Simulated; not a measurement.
# CaSnSi2O6, a composed functional: a self-consistent calculation at fixed positions

Program: an electronic-structure code (development build), plane waves with its own PAW datasets. The cell is a known structure type with other elements put in, at an estimated volume. It was generated, and needn't be a real material.

## Input

Lengths are in Å, energies in eV and positions fractional. Keys for the starting density, mixing and convergence are left out.

```yaml
crystal:
  lattice:
    - [2.551147, 4.418714, 0.0]
    - [-2.551147, 4.418714, 0.0]
    - [-2.551147, 1.472901, 5.629538]
  atoms:
    - { symbol: Ca, position: [0.0, 0.0, 0.0] }
    - { symbol: Sn, position: [0.5, 0.0, 0.5] }
    - { symbol: Si, position: [0.2395, 0.521, 0.7185] }
    - { symbol: Si, position: [0.7605, 0.479, 0.2815] }
    - { symbol: O, position: [0.508, 0.219, 0.7251] }
    - { symbol: O, position: [0.273, 0.7829, 0.7251] }
    - { symbol: O, position: [0.9441, 0.5479, 0.7251] }
    - { symbol: O, position: [0.492, 0.781, 0.2749] }
    - { symbol: O, position: [0.727, 0.2171, 0.2749] }
    - { symbol: O, position: [0.0559, 0.4521, 0.2749] }
kpoints:
  mp_grid: { grid: [3, 3, 2], shift: [0, 0, 0] }
magnetization:
  spin_polarized: false
scf:
  occupations: { method: gaussian, width: 0.1803 }
hamiltonian:
  pseudopotentials: { kind: paw }
  xc: { exchange: pbesol, correlation: pbesol, exx: { coeff: 0.155 } }
basis:
  ecutwfc: 420
```

## Result

The hybrid ran on the mesh above. Its free energy and density were then corrected to a 4×5×3 mesh, by adding the change that a PBEsol run showed between the two meshes.

- Free energy: -12385.9679 eV per cell, -1238.5968 eV per atom (its zero depends on the PAW datasets)
- Valence electrons: 68
- k-points at the start of the run: 10
- Spin: not polarised

Electrons near each atom are the smooth valence density's integral over a sphere (radii in Å: Ca 1.40, Sn 1.40, Si 1.40, O 0.95). The spheres may overlap, only waves up to 11 Å⁻¹ are summed, and the values aren't ionic charges.

| Atom | Electrons |
|---|---|
| Ca 1 | 8.36 |
| Sn 2 | 12.59 |
| Si 3 | 9.05 |
| Si 4 | 9.05 |
| O 5 | 5.99 |
| O 6 | 5.99 |
| O 7 | 5.99 |
| O 8 | 5.99 |
| O 9 | 5.99 |
| O 10 | 5.99 |

Long-wave Fourier components of the smooth valence density, as its integral over the cell times exp(-iG·r), in electrons:

| h k l | d, Å | Re | Im |
|---|---|---|---|
| 0 0 1 | 5.630 | -9.80 | 0.00 |
| 1 0 0 | 4.275 | -5.18 | 0.00 |
| 0 1 1 | 4.275 | -5.18 | 0.00 |
| 1 1 0 | 4.275 | -5.18 | 0.00 |
| 1 0 -1 | 3.915 | 7.44 | 0.00 |
| 1 1 1 | 3.915 | 7.44 | 0.00 |
| 0 1 0 | 3.915 | 7.44 | 0.00 |
| 1 0 1 | 3.053 | 21.7 | 0.00 |
| 0 1 2 | 3.053 | 21.7 | 0.00 |
| 1 1 -1 | 3.053 | 21.7 | 0.00 |
| 0 0 2 | 2.815 | -13.7 | 0.00 |
| 0 1 -1 | 2.683 | 1.25 | 0.00 |
| 1 0 -2 | 2.683 | 1.25 | 0.00 |
| 1 1 2 | 2.683 | 1.25 | 0.00 |

This state isn't known to be the ground state.
